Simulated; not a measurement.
# Fe2N4C2, PBE +U: a self-consistent calculation at fixed positions

Program: an electronic-structure code (development build), plane waves with its own PAW datasets. The cell is a known structure type with other elements put in, at an estimated volume. It was generated, and needn't be a real material.

## Input

Lengths are in Å, energies in eV and positions fractional. Keys for the starting density, mixing and convergence are left out.

```yaml
crystal:
  lattice:
    - [3.181441, 0.0, 0.0]
    - [-1.59072, 2.755211, 0.0]
    - [0.0, 0.0, 9.354745]
  symmetry: { detect: false, time_reversal: true }
  atoms:
    - { symbol: Fe, position: [0.0, 0.0, 0.5], spin: 4.0 }
    - { symbol: Fe, position: [0.0, 0.0, 0.0], spin: -4.0 }
    - { symbol: "N", position: [0.6667, 0.3333, 0.383] }
    - { symbol: "N", position: [0.3334, 0.6667, 0.883] }
    - { symbol: "N", position: [0.6667, 0.3333, 0.117] }
    - { symbol: "N", position: [0.3333, 0.6666, 0.617] }
    - { symbol: C, position: [0.6667, 0.3333, 0.25] }
    - { symbol: C, position: [0.3334, 0.6667, 0.75] }
kpoints:
  mp_grid: { grid: [6, 6, 2], shift: [0.0, 0.0, 0.0] }
magnetization:
  spin_polarized: true
  magnetic_field: 4.6
scf:
  occupations: { method: fermi_dirac }
  lower_state_search: "off"
hamiltonian:
  pseudopotentials: { kind: paw }
  xc: pbe
  hubbard:
    projectors: all-electron-ortho-atomic
    sites: [{ l: d, u_eff: 4.02, site: 0 }, { l: d, u_eff: 4.02, site: 1 }]
basis:
  ecutwfc: 420
```

## Result

- Free energy: -10994.5499 eV per cell, -1374.3187 eV per atom (its zero depends on the PAW datasets)
- Energy extrapolated to zero smearing: -10994.5499 eV per cell
- Valence electrons: 60
- k-points at the start of the run: 40
- Spin: collinear
- Total spin moment of the cell: about 0.0 μB

Electrons near each atom are the smooth valence density's integral over a sphere (radii in Å: Fe 1.40, N 1.02, C 1.06). The spheres may overlap, only waves up to 11 Å⁻¹ are summed, and the values aren't ionic charges. The spin moments are the program's own, from other spheres that don't overlap.

| Atom | Electrons | Spin moment, μB |
|---|---|---|
| Fe 1 | 15.57 | 3.33 |
| Fe 2 | 15.57 | -3.33 |
| N 3 | 5.39 | -0.01 |
| N 4 | 5.39 | 0.01 |
| N 5 | 5.39 | 0.01 |
| N 6 | 5.39 | -0.01 |
| C 7 | 5.13 | 0.00 |
| C 8 | 5.13 | 0.00 |

Long-wave Fourier components of the smooth valence density, as the integral over the cell of the density times exp(-iG·r), in electrons:

| h k l | d, Å | Re | Im |
|---|---|---|---|
| 0 0 2 | 4.677 | 22.8 | 0.00 |
| 0 1 0 | 2.755 | 13.4 | 0.00 |
| 1 0 0 | 2.755 | 13.3 | 0.00 |
| 1 -1 0 | 2.755 | 13.3 | 0.00 |
| 0 1 1 | 2.643 | -10.3 | 0.00 |
| 0 1 -1 | 2.643 | 10.3 | 0.00 |
| 1 0 1 | 2.643 | 10.3 | 0.00 |
| 1 0 -1 | 2.643 | -10.4 | 0.00 |
| 1 -1 1 | 2.643 | -10.3 | 0.00 |
| 1 -1 -1 | 2.643 | 10.4 | 0.00 |
| 0 1 2 | 2.374 | 20.6 | 0.00 |
| 0 1 -2 | 2.374 | 20.6 | 0.00 |
| 1 0 2 | 2.374 | 20.5 | 0.00 |
| 1 0 -2 | 2.374 | 20.6 | 0.00 |

This state isn't known to be the ground state.
